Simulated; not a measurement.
# Tl2Mo2V2O8, r2SCAN: a self-consistent calculation at fixed positions

Program: an electronic-structure code (development build), plane waves with its own PAW datasets. The cell is a known structure type with other elements put in, at an estimated volume. It was generated, and needn't be a real material.

## Input

Lengths are in Å, energies in eV and positions fractional. Keys for the starting density, mixing and convergence are left out.

```yaml
crystal:
  lattice:
    - [3.114383, 4.739653, 0.0]
    - [3.114383, -4.739653, 0.0]
    - [0.0, 0.0, -6.899324]
  atoms:
    - { symbol: Tl, position: [0.3223, 0.6777, 0.25] }
    - { symbol: Tl, position: [0.6777, 0.3223, 0.75] }
    - { symbol: Mo, position: [0.0, 0.0, 0.5] }
    - { symbol: Mo, position: [0.0, 0.0, 0.0] }
    - { symbol: V, position: [0.64184, 0.35816, 0.25] }
    - { symbol: V, position: [0.35816, 0.64184, 0.75] }
    - { symbol: O, position: [0.7221, 0.7725, 0.75] }
    - { symbol: O, position: [0.2779, 0.2275, 0.25] }
    - { symbol: O, position: [0.7725, 0.7221, 0.25] }
    - { symbol: O, position: [0.2275, 0.2779, 0.75] }
    - { symbol: O, position: [0.2438, 0.7562, 0.5375] }
    - { symbol: O, position: [0.7562, 0.2438, 0.0375] }
    - { symbol: O, position: [0.7562, 0.2438, 0.4625] }
    - { symbol: O, position: [0.2438, 0.7562, 0.9625] }
kpoints:
  mp_grid: { grid: [4, 4, 3], shift: [0.0, 0.0, 0.0] }
magnetization:
  spin_polarized: false
scf:
  occupations: { method: tetrahedron }
  lower_state_search: "off"
hamiltonian:
  pseudopotentials: { kind: paw }
  xc: r2scan
basis:
  ecutwfc: 500
```

## Result

- Free energy: -43230.3495 eV per cell, -3087.8821 eV per atom (its zero depends on the PAW datasets)
- Valence electrons: 128
- k-points at the start of the run: 14
- Spin: not polarised

Electrons near each atom are the smooth valence density's integral over a sphere (radii in Å: Tl 1.40, Mo 1.40, V 1.40, O 0.95). The spheres may overlap, only waves up to 11 Å⁻¹ are summed, and the values aren't ionic charges.

| Atom | Electrons |
|---|---|
| Tl 1 | 11.45 |
| Tl 2 | 11.45 |
| Mo 3 | 12.13 |
| Mo 4 | 12.13 |
| V 5 | 13.22 |
| V 6 | 13.22 |
| O 7 | 5.64 |
| O 8 | 5.64 |
| O 9 | 5.64 |
| O 10 | 5.64 |
| O 11 | 5.68 |
| O 12 | 5.68 |
| O 13 | 5.68 |
| O 14 | 5.68 |

Long-wave Fourier components of the smooth valence density, as its integral over the cell times exp(-iG·r), in electrons:

| h k l | d, Å | Re | Im |
|---|---|---|---|
| 0 1 0 | 5.205 | 0.23 | 0.00 |
| 1 0 0 | 5.205 | 0.23 | 0.00 |
| 1 -1 0 | 4.740 | 3.65 | 0.00 |
| 0 1 1 | 4.155 | -3.94 | 0.00 |
| 0 1 -1 | 4.155 | 3.94 | 0.00 |
| 1 0 1 | 4.155 | 3.94 | 0.00 |
| 1 0 -1 | 4.155 | -3.94 | 0.00 |
| 1 -1 1 | 3.907 | -10.9 | 0.00 |
| 1 -1 -1 | 3.907 | 10.9 | 0.00 |
| 0 0 2 | 3.450 | -18.6 | 0.00 |
| 1 1 0 | 3.114 | 46.9 | 0.00 |
| 0 1 2 | 2.876 | 31.5 | 0.00 |
| 0 1 -2 | 2.876 | 31.5 | 0.00 |
| 1 0 2 | 2.876 | 31.5 | 0.00 |

This state isn't known to be the ground state.
